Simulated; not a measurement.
# Hf4V7Nb, a composed functional: a self-consistent calculation at fixed positions

Program: an electronic-structure code (development build), plane waves with its own PAW datasets. The cell is a crystal's, with a point defect. It was generated, and needn't be a real material.

## Input

Lengths are in Å, energies in eV and positions fractional. Keys for the starting density, mixing and convergence are left out.

```yaml
crystal:
  lattice:
    - [-7.117012, 3.737463, 3.849599]
    - [3.469206, 0.088447, 3.582552]
    - [3.589738, 3.83201, -0.032084]
  atoms:
    - { symbol: Hf, position: [0.002382, 0.001786, 0.003367] }
    - { symbol: Hf, position: [0.491498, 0.491538, 0.501042] }
    - { symbol: Hf, position: [0.11575, 0.368769, 0.372764] }
    - { symbol: Hf, position: [0.624697, 0.886404, 0.860195] }
    - { symbol: V, position: [0.308424, 0.933542, 0.935158] }
    - { symbol: Nb, position: [0.823729, 0.440284, 0.43623] }
    - { symbol: V, position: [0.060709, 0.689862, 0.691941] }
    - { symbol: V, position: [0.568698, 0.185695, 0.197026] }
    - { symbol: V, position: [0.312029, 0.939017, 0.445225] }
    - { symbol: V, position: [0.815241, 0.437692, 0.947709] }
    - { symbol: V, position: [0.302123, 0.445668, 0.930042] }
    - { symbol: V, position: [0.810481, 0.941427, 0.430942] }
kpoints:
  mp_grid: { grid: [2, 4, 4], shift: [0.0, 0.0, 0.0] }
magnetization:
  spin_polarized: false
scf:
  occupations: { method: fermi_dirac }
  lower_state_search: "off"
hamiltonian:
  pseudopotentials: { kind: paw }
  xc:
    exchange: { pbe: { weight: 1.0, kappa: 1.28, mu: 0.2302 } }
    correlation: pbesol
basis:
  ecutwfc: 420
```

## Result

- Free energy: -88075.6825 eV per cell, -7339.6402 eV per atom (its zero depends on the PAW datasets)
- Energy extrapolated to zero smearing: -88075.3333 eV per cell
- Valence electrons: 208
- k-points at the start of the run: 20
- Spin: not polarised

Electrons near each atom are the smooth valence density's integral over a sphere (radii in Å: Hf 1.40, V 1.40, Nb 1.40). The spheres may overlap, only waves up to 11 Å⁻¹ are summed, and the values aren't ionic charges.

| Atom | Electrons |
|---|---|
| Hf 1 | 24.12 |
| Hf 2 | 24.04 |
| Hf 3 | 24.13 |
| Hf 4 | 24.05 |
| V 5 | 12.47 |
| Nb 6 | 11.89 |
| V 7 | 12.57 |
| V 8 | 12.44 |
| V 9 | 12.45 |
| V 10 | 12.56 |
| V 11 | 12.51 |
| V 12 | 12.67 |

Long-wave Fourier components of the smooth valence density, as its integral over the cell times exp(-iG·r), in electrons:

| h k l | d, Å | Re | Im |
|---|---|---|---|
| 1 0 0 | 8.559 | 3.00 | -1.18 |
| 0 0 1 | 4.543 | -0.75 | 1.02 |
| 0 1 0 | 4.320 | 2.59 | -1.99 |
| 1 -1 -1 | 4.296 | -1.22 | -0.30 |
| 1 0 -1 | 4.288 | 13.7 | 15.6 |
| 2 0 0 | 4.280 | 15.2 | -12.6 |
| 0 1 1 | 4.229 | 8.76 | 14.0 |
| 1 -1 0 | 4.098 | 9.78 | 14.9 |
| 1 0 1 | 3.785 | 3.99 | -1.93 |
| 1 1 0 | 3.654 | -0.18 | 2.31 |
| 2 -1 -1 | 3.541 | 2.89 | -0.93 |
| 1 1 1 | 3.431 | 0.15 | -3.13 |
| 2 0 -1 | 3.378 | -4.72 | 0.13 |
| 2 -1 0 | 3.282 | -0.59 | -1.07 |

This state isn't known to be the ground state.
